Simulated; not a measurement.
# Se4Tm4Cl4, PBE +U: a self-consistent calculation at fixed positions

Program: an electronic-structure code (development build), plane waves with its own PAW datasets. The cell is a known structure type with other elements put in, at an estimated volume. It was generated, and needn't be a real material.

## Input

Lengths are in Å, energies in eV and positions fractional. Keys for the starting density, mixing and convergence are left out.

```yaml
crystal:
  lattice:
    - [4.19077851, 0.0, 0.0]
    - [0.0, 8.38155702, 0.0]
    - [0.0, 0.0, 7.07694687]
  atoms:
    - { symbol: Se, position: [0.0, 0.0, 0.0] }
    - { symbol: Se, position: [0.0, 0.5, 0.0] }
    - { symbol: Se, position: [0.5, 0.25, 0.0] }
    - { symbol: Se, position: [0.5, 0.75, 0.0] }
    - { symbol: Tm, position: [0.0, 0.25, 0.17], spin: 2.0 }
    - { symbol: Tm, position: [0.0, 0.75, 0.17], spin: -2.0 }
    - { symbol: Tm, position: [0.5, 0.0, 0.83], spin: 2.0 }
    - { symbol: Tm, position: [0.5, 0.5, 0.83], spin: -2.0 }
    - { symbol: Cl, position: [0.0, 0.25, 0.63] }
    - { symbol: Cl, position: [0.0, 0.75, 0.63] }
    - { symbol: Cl, position: [0.5, 0.0, 0.37] }
    - { symbol: Cl, position: [0.5, 0.5, 0.37] }
kpoints:
  mp_grid: { grid: [4, 2, 3], shift: [0.5, 0.5, 0.5] }
magnetization:
  spin_polarized: true
scf:
  occupations: { method: fermi_dirac }
hamiltonian:
  pseudopotentials: { kind: paw }
  xc: pbe
  hubbard:
    projectors: all-electron-ortho-atomic
    sites:
      - { species: Tm, l: f, u_eff: 4.09 }
      - { species: Se, l: p, u_eff: 0.0 }
    v: [{ species: [Tm, Se], l: [f, p], v: 0.77, r_cut: 2.899 }]
basis:
  ecutwfc: 420
```

## Result

- Free energy: -77846.4313 eV per cell, -6487.2026 eV per atom (its zero depends on the PAW datasets)
- Energy extrapolated to zero smearing: -77846.3923 eV per cell
- Valence electrons: 184
- k-points at the start of the run: 12 (the crystal's symmetry wasn't imposed)
- Spin: collinear
- Total spin moment of the cell: about 0.0 μB

Electrons near each atom are the smooth valence density's integral over a sphere (radii in Å: Se 1.40, Tm 1.40, Cl 1.28). The spheres may overlap, only waves up to 11 Å⁻¹ are summed, and the values aren't ionic charges. The spin moments are the program's own, from other spheres that don't overlap.

| Atom | Electrons | Spin moment, μB |
|---|---|---|
| Se 1 | 15.85 | 0.03 |
| Se 2 | 15.85 | -0.03 |
| Se 3 | 15.85 | 0.03 |
| Se 4 | 15.85 | -0.03 |
| Tm 5 | 21.36 | 1.70 |
| Tm 6 | 21.36 | -1.70 |
| Tm 7 | 21.36 | 1.70 |
| Tm 8 | 21.36 | -1.70 |
| Cl 9 | 6.18 | 0.00 |
| Cl 10 | 6.18 | 0.00 |
| Cl 11 | 6.18 | 0.00 |
| Cl 12 | 6.18 | 0.00 |

Long-wave Fourier components of the smooth valence density, as its integral over the cell times exp(-iG·r), in electrons:

| h k l | d, Å | Re | Im |
|---|---|---|---|
| 0 0 1 | 7.077 | 82.7 | 0.00 |
| 0 2 1 | 3.606 | 0.00 | 47.4 |
| 0 2 -1 | 3.606 | 0.00 | -47.4 |
| 1 0 1 | 3.606 | 0.00 | -47.4 |
| 1 0 -1 | 3.606 | 0.00 | 47.4 |
| 0 0 2 | 3.538 | 11.0 | 0.00 |
| 1 2 0 | 2.963 | -32.4 | 0.00 |
| 1 -2 0 | 2.963 | -32.4 | 0.00 |
| 1 2 1 | 2.733 | 21.0 | 0.00 |
| 1 2 -1 | 2.733 | 20.9 | 0.00 |
| 1 -2 1 | 2.733 | 20.9 | 0.00 |
| 1 -2 -1 | 2.733 | 21.0 | 0.00 |
| 0 2 2 | 2.704 | 0.00 | 62.1 |
| 0 2 -2 | 2.704 | 0.00 | -62.1 |

This state isn't known to be the ground state. An open f shell has many self-consistent states, and a run often ends in a higher one.
